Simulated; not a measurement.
# Se8Ag2Yb4, PBEsol: a self-consistent calculation at fixed positions

Program: an electronic-structure code (development build), plane waves with its own PAW datasets. The cell is a known structure type with other elements put in, at an estimated volume. It was generated, and needn't be a real material.

## Input

Lengths are in Å, energies in eV and positions fractional. Keys for the starting density, mixing and convergence are left out.

```yaml
crystal:
  lattice:
    - [0.0, 5.793303, 5.793303]
    - [5.793303, 0.0, 5.793303]
    - [5.793303, 5.793303, 0.0]
  atoms:
    - { symbol: Se, position: [0.375, 0.375, 0.375] }
    - { symbol: Se, position: [0.375, 0.875, 0.875] }
    - { symbol: Se, position: [0.375, 0.375, 0.875] }
    - { symbol: Se, position: [0.875, 0.375, 0.875] }
    - { symbol: Se, position: [0.875, 0.375, 0.375] }
    - { symbol: Se, position: [0.875, 0.875, 0.875] }
    - { symbol: Se, position: [0.375, 0.875, 0.375] }
    - { symbol: Se, position: [0.875, 0.875, 0.375] }
    - { symbol: Ag, position: [0.0, 0.0, 0.0] }
    - { symbol: Ag, position: [0.25, 0.25, 0.25] }
    - { symbol: Yb, position: [0.625, 0.625, 0.625] }
    - { symbol: Yb, position: [0.125, 0.625, 0.625] }
    - { symbol: Yb, position: [0.625, 0.625, 0.125] }
    - { symbol: Yb, position: [0.625, 0.125, 0.625] }
kpoints:
  mp_grid: { grid: [3, 3, 3], shift: [0.0, 0.0, 0.0] }
magnetization:
  spin_polarized: false
scf:
  occupations: { method: fermi_dirac }
  lower_state_search: "off"
hamiltonian:
  pseudopotentials: { kind: paw }
  xc: pbesol
total_charge: -1
basis:
  ecutwfc: 420
```

## Result

- Free energy: -113150.1683 eV per cell, -8082.1549 eV per atom (its zero depends on the PAW datasets)
- Energy extrapolated to zero smearing: -113149.7859 eV per cell
- Valence electrons: 263
- k-points at the start of the run: 4
- Spin: not polarised

Electrons near each atom are the smooth valence density's integral over a sphere (radii in Å: Se 1.40, Ag 1.40, Yb 1.40). The spheres may overlap, only waves up to 11 Å⁻¹ are summed, and the values aren't ionic charges.

| Atom | Electrons |
|---|---|
| Se 1 | 15.04 |
| Se 2 | 15.04 |
| Se 3 | 15.04 |
| Se 4 | 15.04 |
| Se 5 | 15.04 |
| Se 6 | 15.04 |
| Se 7 | 15.04 |
| Se 8 | 15.04 |
| Ag 9 | 18.17 |
| Ag 10 | 18.17 |
| Yb 11 | 21.95 |
| Yb 12 | 21.95 |
| Yb 13 | 21.95 |
| Yb 14 | 21.95 |

Long-wave Fourier components of the smooth valence density, as its integral over the cell times exp(-iG·r), in electrons:

| h k l | d, Å | Re | Im |
|---|---|---|---|
| 0 0 1 | 6.689 | -13.4 | 13.4 |
| 0 1 0 | 6.689 | -13.4 | 13.4 |
| 1 0 0 | 6.689 | -13.4 | 13.4 |
| 1 1 1 | 6.689 | -13.4 | -13.4 |
| 0 1 -1 | 4.096 | 29.9 | 0.00 |
| 1 0 -1 | 4.096 | 29.9 | 0.00 |
| 1 1 2 | 4.096 | 29.9 | 0.00 |
| 1 2 1 | 4.096 | 29.9 | 0.00 |
| 1 -1 0 | 4.096 | 29.9 | 0.00 |
| 2 1 1 | 4.096 | 29.9 | 0.00 |
| 0 1 2 | 3.494 | 38.9 | 38.9 |
| 0 2 1 | 3.494 | 38.9 | 38.9 |
| 1 0 2 | 3.494 | 38.9 | 38.9 |
| 1 1 -1 | 3.494 | 38.9 | -38.9 |

This state isn't known to be the ground state.
